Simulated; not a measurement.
# Ag6C2F8, r2SCAN: a self-consistent calculation at fixed positions

Program: an electronic-structure code (development build), plane waves with its own PAW datasets. The cell is a known structure type with other elements put in, then strained and with its atoms displaced. It was generated, and needn't be a real material.

## Input

Lengths are in Å, energies in eV and positions fractional. Keys for the starting density, mixing and convergence are left out.

```yaml
crystal:
  lattice:
    - [5.735106, -0.013552, 0.000142]
    - [-0.013552, 6.120257, 0.044609]
    - [0.000142, 0.044609, 6.088597]
  atoms:
    - { symbol: Ag, position: [0.252802, 0.01432, 0.47887] }
    - { symbol: Ag, position: [0.502677, 0.275196, 0.98478] }
    - { symbol: Ag, position: [0.785559, 0.00712, 0.490869] }
    - { symbol: Ag, position: [0.482489, 0.735943, 0.979472] }
    - { symbol: Ag, position: [0.996589, 0.520446, 0.259962] }
    - { symbol: Ag, position: [0.033064, 0.499855, 0.766146] }
    - { symbol: C, position: [0.006947, 0.000437, 0.987744] }
    - { symbol: C, position: [0.487384, 0.523858, 0.521662] }
    - { symbol: F, position: [0.177248, 0.123457, 0.164005] }
    - { symbol: F, position: [0.636174, 0.348844, 0.345122] }
    - { symbol: F, position: [0.844473, 0.867806, 0.159602] }
    - { symbol: F, position: [0.353857, 0.680558, 0.333868] }
    - { symbol: F, position: [0.166267, 0.847417, 0.854386] }
    - { symbol: F, position: [0.64653, 0.660795, 0.649871] }
    - { symbol: F, position: [0.828157, 0.150384, 0.852087] }
    - { symbol: F, position: [0.343592, 0.356041, 0.679004] }
kpoints:
  mp_grid: { grid: [3, 3, 3], shift: [0.5, 0.0, 0.0] }
magnetization:
  spin_polarized: false
scf:
  occupations: { method: methfessel_paxton, width: 0.075 }
  lower_state_search: "off"
hamiltonian:
  pseudopotentials: { kind: paw }
  xc: r2scan
basis:
  ecutwfc: 500
```

## Result

- Free energy: -52580.9646 eV per cell, -3286.3103 eV per atom (its zero depends on the PAW datasets)
- Energy extrapolated to zero smearing: -52580.9641 eV per cell
- Valence electrons: 178
- k-points at the start of the run: 14
- Spin: not polarised

Electrons near each atom are the smooth valence density's integral over a sphere (radii in Å: Ag 1.40, C 1.06, F 0.96). The spheres may overlap, only waves up to 11 Å⁻¹ are summed, and the values aren't ionic charges.

| Atom | Electrons |
|---|---|
| Ag 1 | 18.05 |
| Ag 2 | 18.04 |
| Ag 3 | 17.98 |
| Ag 4 | 18.04 |
| Ag 5 | 17.92 |
| Ag 6 | 18.04 |
| C 7 | 3.74 |
| C 8 | 3.75 |
| F 9 | 6.75 |
| F 10 | 6.68 |
| F 11 | 6.73 |
| F 12 | 6.73 |
| F 13 | 6.79 |
| F 14 | 6.79 |
| F 15 | 6.75 |
| F 16 | 6.80 |

Long-wave Fourier components of the smooth valence density, as its integral over the cell times exp(-iG·r), in electrons:

| h k l | d, Å | Re | Im |
|---|---|---|---|
| 0 1 0 | 6.120 | -1.63 | 1.71 |
| 0 0 1 | 6.088 | 1.73 | 0.55 |
| 1 0 0 | 5.735 | 0.34 | -6.31 |
| 0 1 1 | 4.348 | -11.7 | -4.96 |
| 0 1 -1 | 4.285 | -15.9 | 6.81 |
| 1 -1 0 | 4.194 | -4.47 | 0.66 |
| 1 1 0 | 4.175 | 0.35 | 3.86 |
| 1 0 1 | 4.175 | -10.5 | -6.19 |
| 1 0 -1 | 4.174 | -14.9 | 1.73 |
| 1 -1 -1 | 3.470 | 5.38 | -0.89 |
| 1 1 1 | 3.459 | 0.10 | 2.23 |
| 1 -1 1 | 3.438 | -11.6 | -0.19 |
| 1 1 -1 | 3.427 | 6.82 | 1.83 |
| 0 2 0 | 3.060 | 17.1 | -4.27 |

This state isn't known to be the ground state.
